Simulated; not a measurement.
# PdAs2O8Na2S2Br4, r2SCAN: a self-consistent calculation at fixed positions

Program: an electronic-structure code (development build), plane waves with its own PAW datasets. The cell is a stack of two films. It was generated, and needn't be a real material.

## Input

Lengths are in Å, energies in eV and positions fractional. Keys for the starting density, mixing and convergence are left out.

```yaml
crystal:
  lattice:
    - [6.07705, 0.000455, -0.254518]
    - [0.707439, 7.634037, 0.127668]
    - [-0.430667, 0.221762, 10.696762]
  atoms:
    - { symbol: Pd, position: [0.191422, 0.228256, 0.045749] }
    - { symbol: As, position: [0.774423, 0.477406, 0.143515] }
    - { symbol: As, position: [0.255785, 0.070173, 0.28106] }
    - { symbol: O, position: [0.792745, 0.281703, 0.207423] }
    - { symbol: O, position: [0.235184, 0.28894, 0.203878] }
    - { symbol: O, position: [0.873054, 0.62315, 0.216094] }
    - { symbol: O, position: [0.123691, 0.940751, 0.238919] }
    - { symbol: O, position: [0.520386, 0.555068, 0.10954] }
    - { symbol: O, position: [0.512715, 0.002061, 0.32039] }
    - { symbol: O, position: [0.517906, 0.053364, 0.043329] }
    - { symbol: O, position: [0.903472, 0.381998, 0.011787] }
    - { symbol: Na, position: [0.212089, 0.606723, 0.228387] }
    - { symbol: Na, position: [0.803121, 0.952849, 0.184897] }
    - { symbol: S, position: [0.425903, 0.916074, 0.685676] }
    - { symbol: S, position: [0.925405, 0.40109, 0.85051] }
    - { symbol: Br, position: [0.917392, 0.687406, 0.485882] }
    - { symbol: Br, position: [0.967759, 0.161841, 0.512221] }
    - { symbol: Br, position: [0.934799, 0.904926, 0.859455] }
    - { symbol: Br, position: [0.448045, 0.397287, 0.687523] }
kpoints:
  mp_grid: { grid: [3, 3, 2], shift: [0.5, 0.5, 0.5] }
magnetization:
  spin_polarized: false
scf:
  occupations: { method: fermi_dirac, width: 0.041 }
  lower_state_search: "off"
hamiltonian:
  pseudopotentials: { kind: paw }
  xc: r2scan
basis:
  ecutwfc: 500
```

## Result

- Free energy: -37200.8844 eV per cell, -1957.9413 eV per atom (its zero depends on the PAW datasets)
- Energy extrapolated to zero smearing: -37200.7935 eV per cell
- Valence electrons: 154
- k-points at the start of the run: 9
- Spin: not polarised

Electrons near each atom are the smooth valence density's integral over a sphere (radii in Å: Pd 1.40, As 1.40, O 0.95, Na 1.40, S 1.32, Br 1.40). The spheres may overlap, only waves up to 11 Å⁻¹ are summed, and the values aren't ionic charges.

| Atom | Electrons |
|---|---|
| Pd 1 | 17.53 |
| As 2 | 17.78 |
| As 3 | 17.26 |
| O 4 | 5.76 |
| O 5 | 5.76 |
| O 6 | 5.99 |
| O 7 | 6.31 |
| O 8 | 5.79 |
| O 9 | 5.74 |
| O 10 | 5.28 |
| O 11 | 5.79 |
| Na 12 | 8.41 |
| Na 13 | 8.53 |
| S 14 | 4.58 |
| S 15 | 5.14 |
| Br 16 | 5.78 |
| Br 17 | 5.77 |
| Br 18 | 5.77 |
| Br 19 | 5.75 |

Long-wave Fourier components of the smooth valence density, as its integral over the cell times exp(-iG·r), in electrons:

| h k l | d, Å | Re | Im |
|---|---|---|---|
| 0 0 1 | 10.662 | 35.3 | -60.1 |
| 0 1 0 | 7.629 | 4.22 | -25.6 |
| 0 1 1 | 6.330 | -19.9 | -23.5 |
| 0 1 -1 | 6.087 | -5.68 | -15.1 |
| 1 0 0 | 6.035 | 19.4 | -5.61 |
| 1 0 -1 | 5.455 | 11.5 | 11.3 |
| 0 0 2 | 5.331 | -25.8 | -34.9 |
| 1 0 1 | 5.069 | 0.09 | -5.01 |
| 1 1 0 | 4.967 | -22.1 | -23.8 |
| 1 1 -1 | 4.579 | 2.54 | -24.0 |
| 1 -1 0 | 4.529 | 8.58 | -17.1 |
| 0 1 2 | 4.457 | -17.1 | 7.39 |
| 1 1 1 | 4.430 | -23.1 | -1.78 |
| 1 -1 -1 | 4.308 | 21.0 | 2.87 |

This state isn't known to be the ground state.
